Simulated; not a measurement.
# Tb4Bi3, a composed functional: a self-consistent calculation at fixed positions

Program: an electronic-structure code (development build), plane waves with its own PAW datasets. The cell is a crystal's, with a point defect. It was generated, and needn't be a real material.

## Input

Lengths are in Å, energies in eV and positions fractional. Keys for the starting density, mixing and convergence are left out.

```yaml
crystal:
  lattice:
    - [-3.052256, 6.185091, 3.180982]
    - [3.217622, -3.020003, 6.382245]
    - [3.071597, 3.056568, 0.091295]
  atoms:
    - { symbol: Tb, position: [0.938074, 0.014266, 0.076847] }
    - { symbol: Tb, position: [0.997826, 0.533832, 0.481394] }
    - { symbol: Tb, position: [0.520711, 0.771821, 0.695653] }
    - { symbol: Tb, position: [0.514494, 0.2364, 0.217506] }
    - { symbol: Bi, position: [0.227919, 0.38684, 0.901811] }
    - { symbol: Bi, position: [0.724332, 0.106787, 0.606127] }
    - { symbol: Bi, position: [0.732128, 0.634534, 0.16287] }
kpoints:
  mp_grid: { grid: [3, 3, 5], shift: [0.5, 0.0, 0.5] }
magnetization:
  spin_polarized: false
scf:
  occupations: { method: fermi_dirac }
  lower_state_search: standard
hamiltonian:
  pseudopotentials: { kind: paw }
  xc: { exchange: r2scan, correlation: pbe }
basis:
  ecutwfc: 500
```

## Result

- Free energy: -77031.3976 eV per cell, -11004.4854 eV per atom (its zero depends on the PAW datasets)
- Energy extrapolated to zero smearing: -77031.0972 eV per cell
- Valence electrons: 121
- k-points at the start of the run: 23
- Spin: not polarised

Electrons near each atom are the smooth valence density's integral over a sphere (radii in Å: Tb 1.40, Bi 1.40). The spheres may overlap, only waves up to 11 Å⁻¹ are summed, and the values aren't ionic charges.

| Atom | Electrons |
|---|---|
| Tb 1 | 16.89 |
| Tb 2 | 16.74 |
| Tb 3 | 16.85 |
| Tb 4 | 16.76 |
| Bi 5 | 13.06 |
| Bi 6 | 13.41 |
| Bi 7 | 13.24 |

Long-wave Fourier components of the smooth valence density, as its integral over the cell times exp(-iG·r), in electrons:

| h k l | d, Å | Re | Im |
|---|---|---|---|
| 0 1 0 | 7.657 | -4.50 | -5.11 |
| 1 0 0 | 7.159 | -2.85 | 23.6 |
| 1 -1 0 | 5.696 | 3.43 | 15.7 |
| 1 1 0 | 4.862 | -15.2 | 17.2 |
| 1 0 1 | 4.168 | 12.0 | -13.5 |
| 0 0 1 | 4.123 | 2.42 | -5.16 |
| 0 2 0 | 3.829 | 1.87 | -16.3 |
| 0 1 1 | 3.762 | -3.16 | -5.72 |
| 1 -1 1 | 3.673 | 0.53 | -10.0 |
| 1 1 1 | 3.649 | 24.1 | -0.84 |
| 1 -2 0 | 3.622 | 20.4 | 6.82 |
| 2 0 0 | 3.580 | 20.2 | -3.97 |
| 0 1 -1 | 3.511 | 20.5 | -9.17 |
| 2 -1 0 | 3.458 | 5.23 | 2.93 |

This state isn't known to be the ground state.
